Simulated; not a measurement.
# Cd2O2Br2, PBE: a self-consistent calculation at fixed positions

Program: an electronic-structure code (development build), plane waves with its own PAW datasets. The cell is a known structure type with other elements put in, then strained and with its atoms displaced. It was generated, and needn't be a real material.

## Input

Lengths are in Å, energies in eV and positions fractional. Keys for the starting density, mixing and convergence are left out.

```yaml
crystal:
  lattice:
    - [4.006723, -0.016603, -0.021886]
    - [-0.014865, 3.550695, -0.044869]
    - [-0.048845, -0.111839, 8.915175]
  atoms:
    - { symbol: Cd, position: [0.253156, 0.218461, 0.100659] }
    - { symbol: Cd, position: [0.760518, 0.747761, 0.876968] }
    - { symbol: O, position: [0.270118, 0.80158, 0.972924] }
    - { symbol: O, position: [0.740007, 0.251525, 0.036593] }
    - { symbol: Br, position: [0.241085, 0.724936, 0.340952] }
    - { symbol: Br, position: [0.758423, 0.242032, 0.666837] }
kpoints:
  mp_grid: { grid: [5, 5, 2], shift: [0.0, 0.0, 0.5] }
magnetization:
  spin_polarized: false
scf:
  occupations: { method: fermi_dirac }
  lower_state_search: "off"
hamiltonian:
  pseudopotentials: { kind: paw }
  xc: pbe
basis:
  ecutwfc: 420
```

## Result

- Free energy: -23207.0761 eV per cell, -3867.8460 eV per atom (its zero depends on the PAW datasets)
- Energy extrapolated to zero smearing: -23206.9942 eV per cell
- Valence electrons: 66
- k-points at the start of the run: 25
- Spin: not polarised

Electrons near each atom are the smooth valence density's integral over a sphere (radii in Å: Cd 1.40, O 0.95, Br 1.40). The spheres may overlap, only waves up to 11 Å⁻¹ are summed, and the values aren't ionic charges.

| Atom | Electrons |
|---|---|
| Cd 1 | 19.24 |
| Cd 2 | 18.90 |
| O 3 | 5.69 |
| O 4 | 5.59 |
| Br 5 | 5.94 |
| Br 6 | 6.05 |

Long-wave Fourier components of the smooth valence density, as its integral over the cell times exp(-iG·r), in electrons:

| h k l | d, Å | Re | Im |
|---|---|---|---|
| 0 0 1 | 8.913 | 33.6 | 1.84 |
| 0 0 2 | 4.456 | 10.7 | 0.42 |
| 1 0 0 | 4.006 | 0.22 | 0.08 |
| 1 0 -1 | 3.670 | 23.2 | -2.05 |
| 1 0 1 | 3.639 | -24.4 | -0.39 |
| 0 1 0 | 3.550 | 3.79 | 0.07 |
| 0 1 -1 | 3.327 | 18.1 | -0.38 |
| 0 1 1 | 3.270 | -10.5 | -2.19 |
| 1 0 -2 | 2.996 | 16.9 | -5.24 |
| 0 0 3 | 2.971 | -0.56 | -3.89 |
| 1 0 2 | 2.963 | -18.8 | -3.04 |
| 0 1 -2 | 2.811 | 34.5 | -0.66 |
| 0 1 2 | 2.743 | -29.7 | -5.64 |
| 1 -1 0 | 2.668 | 11.9 | -4.31 |

This state isn't known to be the ground state.
